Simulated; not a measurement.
# ZnO4C4H4, PBE: a self-consistent calculation at fixed positions

Program: an electronic-structure code (development build), plane waves with its own PAW datasets. The cell matches entry 7012468 of the Crystallography Open Database, at 1.004 times its volume per atom.

## Input

Lengths are in Å, energies in eV and positions fractional. Keys for the starting density, mixing and convergence are left out.

```yaml
crystal:
  lattice:
    - [3.797894, 2.996405, 0.0]
    - [3.797894, -2.996405, 0.0]
    - [1.987963, 0.0, -5.937953]
  atoms:
    - { symbol: Zn, position: [0.9956, 0.0044, 0.0] }
    - { symbol: O, position: [0.8061, 0.2007, 0.7488] }
    - { symbol: O, position: [0.7993, 0.1939, 0.2512] }
    - { symbol: C, position: [0.392, 0.414, 0.5863] }
    - { symbol: C, position: [0.586, 0.608, 0.4137] }
    - { symbol: H, position: [0.231, 0.538, 0.6679] }
    - { symbol: H, position: [0.462, 0.769, 0.3321] }
    - { symbol: H, position: [0.299541, 0.301958, 0.50174] }
    - { symbol: H, position: [0.698042, 0.700459, 0.49826] }
    - { symbol: C, position: [0.5435, 0.1941, 0.7576] }
    - { symbol: C, position: [0.8059, 0.4565, 0.2424] }
    - { symbol: O, position: [0.4096, 0.0128, 0.9029] }
    - { symbol: O, position: [0.9872, 0.5904, 0.0971] }
kpoints:
  mp_grid: { grid: [4, 4, 3], shift: [0.5, 0.5, 0.5] }
magnetization:
  spin_polarized: false
scf:
  occupations: { method: fermi_dirac }
  lower_state_search: "off"
hamiltonian:
  pseudopotentials: { kind: paw }
  xc: pbe
basis:
  ecutwfc: 420
```

## Result

- Free energy: -6655.4973 eV per cell, -511.9613 eV per atom (its zero depends on the PAW datasets)
- Energy extrapolated to zero smearing: -6655.4973 eV per cell
- Valence electrons: 56
- k-points at the start of the run: 16
- Spin: not polarised

Electrons near each atom are the smooth valence density's integral over a sphere (radii in Å: Zn 1.40, O 0.95, C 1.06, H 0.66). The spheres may overlap, only waves up to 11 Å⁻¹ are summed, and the values aren't ionic charges.

| Atom | Electrons |
|---|---|
| Zn 1 | 11.84 |
| O 2 | 5.98 |
| O 3 | 5.98 |
| C 4 | 4.85 |
| C 5 | 4.85 |
| H 6 | 1.02 |
| H 7 | 1.02 |
| H 8 | 0.89 |
| H 9 | 0.89 |
| C 10 | 5.60 |
| C 11 | 5.60 |
| O 12 | 5.98 |
| O 13 | 5.98 |

Long-wave Fourier components of the smooth valence density, as its integral over the cell times exp(-iG·r), in electrons:

| h k l | d, Å | Re | Im |
|---|---|---|---|
| 0 0 1 | 5.938 | 11.5 | 0.00 |
| 0 1 0 | 4.607 | 5.97 | -10.1 |
| 1 0 0 | 4.607 | 5.97 | 10.1 |
| 0 1 1 | 4.061 | 21.2 | 8.71 |
| 1 0 1 | 4.061 | 21.2 | -8.71 |
| 1 1 1 | 3.633 | -4.52 | 0.00 |
| 1 1 0 | 3.601 | 10.7 | 0.00 |
| 0 1 -1 | 3.327 | 8.38 | -6.12 |
| 1 0 -1 | 3.327 | 8.38 | 6.12 |
| 1 -1 0 | 2.996 | -2.52 | -0.80 |
| 0 0 2 | 2.969 | 1.34 | 0.00 |
| 0 1 2 | 2.764 | 4.69 | 18.7 |
| 1 0 2 | 2.764 | 4.69 | -18.7 |
| 1 1 2 | 2.761 | 5.10 | 0.00 |

This state isn't known to be the ground state.
